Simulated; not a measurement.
# Rh3BEr, PBE +U: a self-consistent calculation at fixed positions

Program: an electronic-structure code (development build), plane waves with its own PAW datasets. The cell is a known structure type with other elements put in, then strained and with its atoms displaced. It was generated, and needn't be a real material.

## Input

Lengths are in Å, energies in eV and positions fractional. Keys for the starting density, mixing and convergence are left out.

```yaml
crystal:
  lattice:
    - [4.049436, 0.034907, -0.026458]
    - [0.034907, 4.177158, -0.003199]
    - [-0.026458, -0.003199, 4.096767]
  atoms:
    - { symbol: Rh, position: [0.999465, 0.517354, 0.505612], spin: 1.0 }
    - { symbol: Rh, position: [0.509348, 0.008389, 0.502313], spin: 1.0 }
    - { symbol: Rh, position: [0.51896, 0.498774, 0.009667], spin: 1.0 }
    - { symbol: B, position: [0.501735, 0.484459, 0.493714], spin: 0.0 }
    - { symbol: Er, position: [0.983148, 0.996527, 0.988602], spin: 3.0 }
kpoints:
  mp_grid: { grid: [5, 4, 5], shift: [0.0, 0.0, 0.5] }
magnetization:
  spin_polarized: true
scf:
  occupations: { method: fermi_dirac }
hamiltonian:
  pseudopotentials: { kind: paw }
  xc: pbe
  hubbard:
    projectors: all-electron-ortho-atomic
    sites:
      - { species: Er, l: f, u_eff: 3.11 }
      - { species: Rh, l: d, u_eff: 2.31 }
basis:
  ecutwfc: 420
```

## Result

- Free energy: -31449.9270 eV per cell, -6289.9854 eV per atom (its zero depends on the PAW datasets)
- Energy extrapolated to zero smearing: -31449.8811 eV per cell
- Valence electrons: 76
- k-points at the start of the run: 51
- Spin: collinear
- Total spin moment of the cell: about 3.0 μB

Electrons near each atom are the smooth valence density's integral over a sphere (radii in Å: Rh 1.40, B 1.15, Er 1.40). The spheres may overlap, only waves up to 11 Å⁻¹ are summed, and the values aren't ionic charges. The spin moments are the program's own, from other spheres that don't overlap.

| Atom | Electrons | Spin moment, μB |
|---|---|---|
| Rh 1 | 16.69 | 0.02 |
| Rh 2 | 16.64 | 0.02 |
| Rh 3 | 16.67 | 0.02 |
| B 4 | 3.64 | 0.00 |
| Er 5 | 20.02 | 2.95 |

Long-wave Fourier components of the smooth valence density, as its integral over the cell times exp(-iG·r), in electrons:

| h k l | d, Å | Re | Im |
|---|---|---|---|
| 0 1 0 | 4.177 | 1.99 | 0.82 |
| 0 0 1 | 4.096 | 1.89 | 1.00 |
| 1 0 0 | 4.049 | 1.98 | 4.20 |
| 1 1 0 | 2.932 | 4.82 | 3.07 |
| 0 1 -1 | 2.927 | 4.85 | -1.72 |
| 0 1 1 | 2.923 | 4.71 | 1.29 |
| 1 0 -1 | 2.898 | 4.86 | 0.15 |
| 1 -1 0 | 2.883 | 4.75 | -1.40 |
| 1 0 1 | 2.861 | 4.73 | 3.94 |
| 1 1 -1 | 2.396 | 36.8 | -1.23 |
| 1 1 1 | 2.373 | 35.9 | -1.47 |
| 1 -1 -1 | 2.367 | 36.3 | 1.07 |
| 1 -1 1 | 2.348 | 35.7 | 0.81 |
| 0 2 0 | 2.088 | 32.3 | -1.59 |

This state isn't known to be the ground state. An open f shell has many self-consistent states, and a run often ends in a higher one.
